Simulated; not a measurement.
# O2CPNH6, revPBE0: a self-consistent calculation at fixed positions

Program: an electronic-structure code (development build), plane waves with its own PAW datasets. The system is an isolated atom, molecule or cluster in a periodic box.

## Input

Lengths are in Å, energies in eV and positions fractional. Keys for the starting density, mixing and convergence are left out.

```yaml
crystal:
  lattice:
    - [12.012704, 0.0, 0.0]
    - [0.0, 13.346133, 0.0]
    - [0.0, 0.0, 16.225434]
  atoms:
    - { symbol: O, position: [0.468847008, 0.525363936, 0.445790891] }
    - { symbol: C, position: [0.493644131, 0.485487471, 0.362976343] }
    - { symbol: P, position: [0.469212015, 0.425510788, 0.505436834] }
    - { symbol: O, position: [0.521045028, 0.486972726, 0.5971009] }
    - { symbol: "N", position: [0.440161061, 0.550210318, 0.627319083] }
    - { symbol: H, position: [0.496854451, 0.54672576, 0.315526012] }
    - { symbol: H, position: [0.573822291, 0.450672874, 0.358013739] }
    - { symbol: H, position: [0.426177709, 0.430330903, 0.341214728] }
    - { symbol: H, position: [0.560928205, 0.383597739, 0.482962228] }
    - { symbol: H, position: [0.441726645, 0.616402261, 0.591630821] }
    - { symbol: H, position: [0.452702315, 0.560128159, 0.684473988] }
kpoints:
  mp_grid: { grid: [1, 1, 1], shift: [0, 0, 0] }
magnetization:
  spin_polarized: false
scf:
  occupations: { method: gaussian, width: 0.014 }
hamiltonian:
  pseudopotentials: { kind: paw }
  xc: revpbe0
basis:
  ecutwfc: 420
```

## Result

- Free energy: -2624.3886 eV per cell, -238.5808 eV per atom (its zero depends on the PAW datasets)
- Valence electrons: 32
- k-points at the start of the run: 1
- Spin: not polarised

Electrons near each atom are the smooth valence density's integral over a sphere (radii in Å: O 0.95, C 1.06, P 1.39, N 1.02, H 0.66). The spheres may overlap, only waves up to 11 Å⁻¹ are summed, and the values aren't ionic charges.

| Atom | Electrons |
|---|---|
| O 1 | 5.91 |
| C 2 | 4.57 |
| P 3 | 5.87 |
| O 4 | 5.88 |
| N 5 | 5.62 |
| H 6 | 0.84 |
| H 7 | 0.91 |
| H 8 | 0.82 |
| H 9 | 0.89 |
| H 10 | 0.90 |
| H 11 | 1.11 |

Long-wave Fourier components of the smooth valence density, as its integral over the cell times exp(-iG·r), in electrons:

| h k l | d, Å | Re | Im |
|---|---|---|---|
| 0 0 1 | 16.225 | -25.1 | 1.11 |
| 0 1 0 | 13.346 | -29.6 | -0.60 |
| 1 0 0 | 12.013 | -29.9 | -3.57 |
| 0 1 1 | 10.307 | 21.5 | 0.06 |
| 0 1 -1 | 10.307 | 24.8 | 1.93 |
| 1 0 1 | 9.655 | 24.2 | 1.82 |
| 1 0 -1 | 9.655 | 22.7 | 3.64 |
| 1 1 0 | 8.929 | 28.6 | 3.74 |
| 1 -1 0 | 8.929 | 26.9 | 2.71 |
| 0 0 2 | 8.113 | 9.64 | -2.19 |
| 1 1 1 | 7.822 | -21.5 | -2.03 |
| 1 1 -1 | 7.822 | -23.0 | -4.66 |
| 1 -1 1 | 7.822 | -23.2 | -1.40 |
| 1 -1 -1 | 7.822 | -19.0 | -1.78 |

This state isn't known to be the ground state.
